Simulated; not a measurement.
# Ba2In4Ir2, HSE06: a self-consistent calculation at fixed positions

Program: an electronic-structure code (development build), plane waves with its own PAW datasets. The cell matches entry 7222797 of the Crystallography Open Database, at 1.014 times its volume per atom.

## Input

Lengths are in Å, energies in eV and positions fractional. Keys for the starting density, mixing and convergence are left out.

```yaml
crystal:
  lattice:
    - [4.453943, 0.0, 0.0]
    - [2.226972, -5.783696, 0.0]
    - [0.0, 0.0, -8.098079]
  atoms:
    - { symbol: Ba, position: [0.05421, 0.89158, 0.75] }
    - { symbol: Ba, position: [0.94579, 0.10842, 0.25] }
    - { symbol: In, position: [0.33619, 0.32762, 0.94503] }
    - { symbol: In, position: [0.66381, 0.67238, 0.44503] }
    - { symbol: In, position: [0.66381, 0.67238, 0.05497] }
    - { symbol: In, position: [0.33619, 0.32762, 0.55497] }
    - { symbol: Ir, position: [0.78136, 0.43728, 0.75] }
    - { symbol: Ir, position: [0.21864, 0.56272, 0.25] }
kpoints:
  mp_grid: { grid: [3, 2, 1], shift: [0, 0, 0] }
magnetization:
  spin_polarized: false
scf:
  occupations: { method: fermi_dirac }
hamiltonian:
  pseudopotentials: { kind: paw }
  xc: hse06
basis:
  ecutwfc: 420
```

## Result

The hybrid ran on the mesh above. Its free energy and density were then corrected to a 4×3×3 mesh, by adding the change that a PBE run showed between the two meshes.

- Free energy: -58193.2675 eV per cell, -7274.1584 eV per atom (its zero depends on the PAW datasets)
- Valence electrons: 106
- k-points at the start of the run: 4
- Spin: not polarised

Electrons near each atom are the smooth valence density's integral over a sphere (radii in Å: Ba 1.40, In 1.40, Ir 1.40). The spheres may overlap, only waves up to 11 Å⁻¹ are summed, and the values aren't ionic charges.

| Atom | Electrons |
|---|---|
| Ba 1 | 7.40 |
| Ba 2 | 7.40 |
| In 3 | 11.52 |
| In 4 | 11.52 |
| In 5 | 11.52 |
| In 6 | 11.52 |
| Ir 7 | 15.99 |
| Ir 8 | 15.99 |

Long-wave Fourier components of the smooth valence density, as its integral over the cell times exp(-iG·r), in electrons:

| h k l | d, Å | Re | Im |
|---|---|---|---|
| 0 1 0 | 5.784 | -36.7 | 0.00 |
| 0 1 1 | 4.707 | 14.9 | 0.00 |
| 0 1 -1 | 4.707 | -14.9 | 0.00 |
| 1 0 0 | 4.157 | -4.47 | 0.00 |
| 1 1 0 | 4.157 | -4.48 | 0.00 |
| 0 0 2 | 4.049 | -6.99 | 0.00 |
| 1 0 1 | 3.698 | -10.0 | 0.00 |
| 1 0 -1 | 3.698 | 10.0 | 0.00 |
| 1 1 1 | 3.698 | 10.0 | 0.00 |
| 1 1 -1 | 3.698 | -10.0 | 0.00 |
| 0 1 2 | 3.317 | 2.25 | 0.00 |
| 0 1 -2 | 3.317 | 2.25 | 0.00 |
| 1 2 0 | 2.915 | 21.9 | 0.00 |
| 1 -1 0 | 2.915 | 21.9 | 0.00 |

This state isn't known to be the ground state.
